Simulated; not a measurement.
# RbB2Fe2, r2SCAN: a self-consistent calculation at fixed positions

Program: an electronic-structure code (development build), plane waves with its own PAW datasets. The cell is a known structure type with other elements put in, at an estimated volume. It was generated, and needn't be a real material.

## Input

Lengths are in Å, energies in eV and positions fractional. Keys for the starting density, mixing and convergence are left out.

```yaml
crystal:
  lattice:
    - [3.417683, 0.0, 0.0]
    - [1.708841, -6.457701, 0.0]
    - [0.0, 0.0, -3.361559]
  atoms:
    - { symbol: Rb, position: [0.0, 0.0, 0.0] }
    - { symbol: B, position: [0.22, 0.56, 0.0] }
    - { symbol: B, position: [0.78, 0.44, 0.0] }
    - { symbol: Fe, position: [0.352, 0.296, 0.5] }
    - { symbol: Fe, position: [0.648, 0.704, 0.5] }
kpoints:
  mp_grid: { grid: [5, 3, 5], shift: [0.0, 0.5, 0.0] }
magnetization:
  spin_polarized: false
scf:
  occupations: { method: fermi_dirac }
  lower_state_search: "off"
hamiltonian:
  pseudopotentials: { kind: paw }
  xc: r2scan
basis:
  ecutwfc: 500
```

## Result

- Free energy: -12554.6293 eV per cell, -2510.9259 eV per atom (its zero depends on the PAW datasets)
- Energy extrapolated to zero smearing: -12554.5056 eV per cell
- Valence electrons: 47
- k-points at the start of the run: 24
- Spin: not polarised

Electrons near each atom are the smooth valence density's integral over a sphere (radii in Å: Rb 1.40, B 1.15, Fe 1.40). The spheres may overlap, only waves up to 11 Å⁻¹ are summed, and the values aren't ionic charges.

| Atom | Electrons |
|---|---|
| Rb 1 | 7.67 |
| B 2 | 2.64 |
| B 3 | 2.64 |
| Fe 4 | 15.33 |
| Fe 5 | 15.33 |

Long-wave Fourier components of the smooth valence density, as its integral over the cell times exp(-iG·r), in electrons:

| h k l | d, Å | Re | Im |
|---|---|---|---|
| 0 1 0 | 6.458 | -5.76 | 0.00 |
| 0 0 1 | 3.362 | -16.5 | 0.00 |
| 1 0 0 | 3.304 | -9.12 | 0.00 |
| 1 1 0 | 3.304 | -9.12 | 0.00 |
| 0 2 0 | 3.229 | -13.3 | 0.00 |
| 0 1 1 | 2.982 | 8.21 | 0.00 |
| 0 1 -1 | 2.982 | 8.21 | 0.00 |
| 1 2 0 | 2.677 | 22.4 | 0.00 |
| 1 -1 0 | 2.677 | 22.4 | 0.00 |
| 1 0 1 | 2.356 | 14.7 | 0.00 |
| 1 0 -1 | 2.356 | 14.7 | 0.00 |
| 1 1 1 | 2.356 | 14.7 | 0.00 |
| 1 1 -1 | 2.356 | 14.7 | 0.00 |
| 0 2 1 | 2.329 | 19.9 | 0.00 |

This state isn't known to be the ground state.
